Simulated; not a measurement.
# BAs, PBE with spin-orbit coupling: a self-consistent calculation at fixed positions

Program: an electronic-structure code (development build), plane waves with its own PAW datasets. The cell is a known structure type with other elements put in, at an estimated volume, with no exact symmetry. It was generated, and needn't be a real material.

## Input

Lengths are in Å, energies in eV and positions fractional. Keys for the starting density, mixing and convergence are left out.

```yaml
crystal:
  lattice:
    - [0.05599596, 2.45838869, 2.50672731]
    - [2.49843297, 0.02638361, 2.53634067]
    - [2.50534255, 2.49491062, 0.01947403]
  atoms:
    - { symbol: B, position: [0.001328, 0.978915, 0.998054] }
    - { symbol: As, position: [0.544773, 0.472495, 0.511823] }
kpoints:
  mp_grid: { grid: [6, 6, 6], shift: [0.0, 0.0, 0.5] }
magnetization:
  noncollinear: true
  spin_orbit: true
scf:
  occupations: { method: fermi_dirac }
hamiltonian:
  pseudopotentials: { kind: paw_fr }
  xc: pbe
basis:
  ecutwfc: 420
```

## Result

- Free energy: -5010.0876 eV per cell, -2505.0438 eV per atom (its zero depends on the PAW datasets)
- Energy extrapolated to zero smearing: -5010.0749 eV per cell
- Valence electrons: 18
- k-points at the start of the run: 108
- Spin: spinor wavefunctions, with every site's spin moment under 0.01 μB

Electrons near each atom are the smooth valence density's integral over a sphere (radii in Å: B 1.15, As 1.40). The spheres may overlap, only waves up to 11 Å⁻¹ are summed, and the values aren't ionic charges.

| Atom | Electrons |
|---|---|
| B 1 | 2.36 |
| As 2 | 13.89 |

Long-wave Fourier components of the smooth valence density, as its integral over the cell times exp(-iG·r), in electrons:

| h k l | d, Å | Re | Im |
|---|---|---|---|
| 1 1 1 | 2.906 | -8.41 | 1.96 |
| 0 0 1 | 2.876 | -8.49 | 0.74 |
| 0 1 0 | 2.864 | -8.36 | -1.51 |
| 1 0 0 | 2.820 | -8.05 | 2.66 |
| 1 1 0 | 2.511 | 9.58 | -0.83 |
| 0 1 1 | 2.473 | 9.44 | 0.97 |
| 1 0 1 | 2.463 | 8.90 | -2.98 |
| 1 2 1 | 1.780 | 6.49 | 0.00 |
| 1 1 2 | 1.768 | 6.21 | -1.55 |
| 0 1 -1 | 1.762 | 6.20 | 1.53 |
| 2 1 1 | 1.754 | 5.72 | -2.73 |
| 1 0 -1 | 1.745 | 6.21 | -1.27 |
| 1 -1 0 | 1.723 | 5.60 | -2.67 |
| 2 2 1 | 1.520 | -4.95 | 1.53 |

This state isn't known to be the ground state.
